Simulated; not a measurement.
# Co2Hf4, PBEsol with spin-orbit coupling: a self-consistent calculation at fixed positions

Program: an electronic-structure code (development build), plane waves with its own PAW datasets. The cell is a known structure type with other elements put in, at an estimated volume. It was generated, and needn't be a real material.

## Input

Lengths are in Å, energies in eV and positions fractional. Keys for the starting density, mixing and convergence are left out.

```yaml
crystal:
  lattice:
    - [-3.260493, 3.260493, 2.673554]
    - [3.260493, -3.260493, 2.673554]
    - [3.260493, 3.260493, -2.673554]
  atoms:
    - { symbol: Co, position: [0.25, 0.25, 0.0], spin: 3, spin_axis: [0.61172, 0.61172, -0.5016] }
    - { symbol: Co, position: [0.75, 0.75, 0.0], spin: 3, spin_axis: [0.61172, 0.61172, -0.5016] }
    - { symbol: Hf, position: [0.663, 0.163, 0.826] }
    - { symbol: Hf, position: [0.163, 0.337, 0.5] }
    - { symbol: Hf, position: [0.337, 0.837, 0.174] }
    - { symbol: Hf, position: [0.837, 0.663, 0.5] }
kpoints:
  mp_grid: { grid: [4, 4, 4], shift: [0.0, 0.0, 0.0] }
magnetization:
  noncollinear: true
  spin_orbit: true
scf:
  occupations: { method: fermi_dirac }
hamiltonian:
  pseudopotentials: { kind: paw_fr }
  xc: pbesol
basis:
  ecutwfc: 420
```

## Result

- Free energy: -72652.8622 eV per cell, -12108.8104 eV per atom (its zero depends on the PAW datasets)
- Energy extrapolated to zero smearing: -72652.7066 eV per cell
- Valence electrons: 138
- k-points at the start of the run: 24
- Spin: spinor wavefunctions, with every site's spin moment under 0.01 μB

Electrons near each atom are the smooth valence density's integral over a sphere (radii in Å: Co 1.39, Hf 1.40). The spheres may overlap, only waves up to 11 Å⁻¹ are summed, and the values aren't ionic charges.

| Atom | Electrons |
|---|---|
| Co 1 | 16.85 |
| Co 2 | 16.85 |
| Hf 3 | 23.96 |
| Hf 4 | 23.96 |
| Hf 5 | 23.96 |
| Hf 6 | 23.96 |

Long-wave Fourier components of the smooth valence density, as the integral over the cell of the density times exp(-iG·r), in electrons:

| h k l | d, Å | Re | Im |
|---|---|---|---|
| 0 0 1 | 4.611 | 6.47 | 0.00 |
| 1 -1 0 | 4.611 | 6.47 | 0.00 |
| 1 -1 1 | 3.260 | -7.31 | 0.00 |
| 1 -1 -1 | 3.260 | -7.31 | 0.00 |
| 1 1 -1 | 2.674 | 40.2 | 0.00 |
| 0 1 1 | 2.560 | 46.8 | 0.00 |
| 0 1 -2 | 2.560 | -46.8 | 0.00 |
| 1 0 1 | 2.560 | -46.8 | 0.00 |
| 1 0 -2 | 2.560 | 46.8 | 0.00 |
| 1 -2 0 | 2.560 | -46.8 | 0.00 |
| 1 -2 1 | 2.560 | 46.8 | 0.00 |
| 2 -1 0 | 2.560 | 46.8 | 0.00 |
| 2 -1 -1 | 2.560 | -46.8 | 0.00 |
| 0 2 -1 | 2.313 | -36.6 | 0.00 |

This state isn't known to be the ground state.
